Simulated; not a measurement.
# Bi2As2O8, RPBE: a self-consistent calculation at fixed positions

Program: an electronic-structure code (development build), plane waves with its own PAW datasets. The cell is a slab in vacuum. It was generated, and needn't be a real material.

## Input

Lengths are in Å, energies in eV and positions fractional. Keys for the starting density, mixing and convergence are left out.

```yaml
crystal:
  lattice:
    - [7.419606, 0.0, 0.0]
    - [-0.039958, -7.088238, 0.0]
    - [0.0, 0.0, 19.28925252]
  atoms:
    - { symbol: Bi, position: [0.671171, 0.895622, 0.47137629] }
    - { symbol: Bi, position: [0.426315, 0.395562, 0.47457522] }
    - { symbol: As, position: [0.186547, 0.907921, 0.47568012] }
    - { symbol: As, position: [0.934044, 0.406451, 0.4743082] }
    - { symbol: O, position: [0.366456, 0.772826, 0.46020146] }
    - { symbol: O, position: [0.456328, 0.119102, 0.55697705] }
    - { symbol: O, position: [0.996112, 0.805512, 0.4406599] }
    - { symbol: O, position: [0.901355, 0.174451, 0.51214522] }
    - { symbol: O, position: [0.736487, 0.544737, 0.49026201] }
    - { symbol: O, position: [0.137265, 0.936411, 0.55934011] }
    - { symbol: O, position: [0.106065, 0.500089, 0.51175907] }
    - { symbol: O, position: [0.198486, 0.111019, 0.44678337] }
kpoints:
  mp_grid: { grid: [3, 3, 1], shift: [0.5, 0.5, 0.0] }
magnetization:
  spin_polarized: false
scf:
  occupations: { method: fermi_dirac }
  lower_state_search: "off"
hamiltonian:
  pseudopotentials: { kind: paw }
  xc: rpbe
efield:
  axis: 3
  dipole_correction: true
basis:
  ecutwfc: 420
```

## Result

- Free energy: -39087.4784 eV per cell, -3257.2899 eV per atom (its zero depends on the PAW datasets)
- Energy extrapolated to zero smearing: -39087.3341 eV per cell
- Valence electrons: 108
- k-points at the start of the run: 5
- Spin: not polarised

Electrons near each atom are the smooth valence density's integral over a sphere (radii in Å: Bi 1.40, As 1.40, O 0.95). The spheres may overlap, only waves up to 11 Å⁻¹ are summed, and the values aren't ionic charges.

| Atom | Electrons |
|---|---|
| Bi 1 | 12.37 |
| Bi 2 | 12.37 |
| As 3 | 17.44 |
| As 4 | 15.59 |
| O 5 | 5.76 |
| O 6 | 5.27 |
| O 7 | 5.68 |
| O 8 | 5.51 |
| O 9 | 5.62 |
| O 10 | 5.60 |
| O 11 | 5.76 |
| O 12 | 5.90 |

Long-wave Fourier components of the smooth valence density, as its integral over the cell times exp(-iG·r), in electrons:

| h k l | d, Å | Re | Im |
|---|---|---|---|
| 0 0 1 | 19.289 | -104 | -10.2 |
| 0 0 2 | 9.645 | 93.0 | 19.3 |
| 1 0 0 | 7.420 | 11.1 | -11.7 |
| 0 1 0 | 7.088 | 8.38 | 2.07 |
| 1 0 1 | 6.925 | -11.0 | 9.25 |
| 1 0 -1 | 6.925 | -10.5 | 12.4 |
| 0 1 1 | 6.653 | -3.86 | -0.74 |
| 0 1 -1 | 6.653 | -10.6 | -2.85 |
| 0 0 3 | 6.430 | -76.8 | -26.4 |
| 1 0 2 | 5.881 | 10.4 | -5.53 |
| 1 0 -2 | 5.881 | 9.26 | -11.2 |
| 0 1 2 | 5.712 | -2.20 | -0.86 |
| 0 1 -2 | 5.712 | 10.3 | 2.92 |
| 1 -1 0 | 5.140 | -3.84 | -12.5 |

This state isn't known to be the ground state.
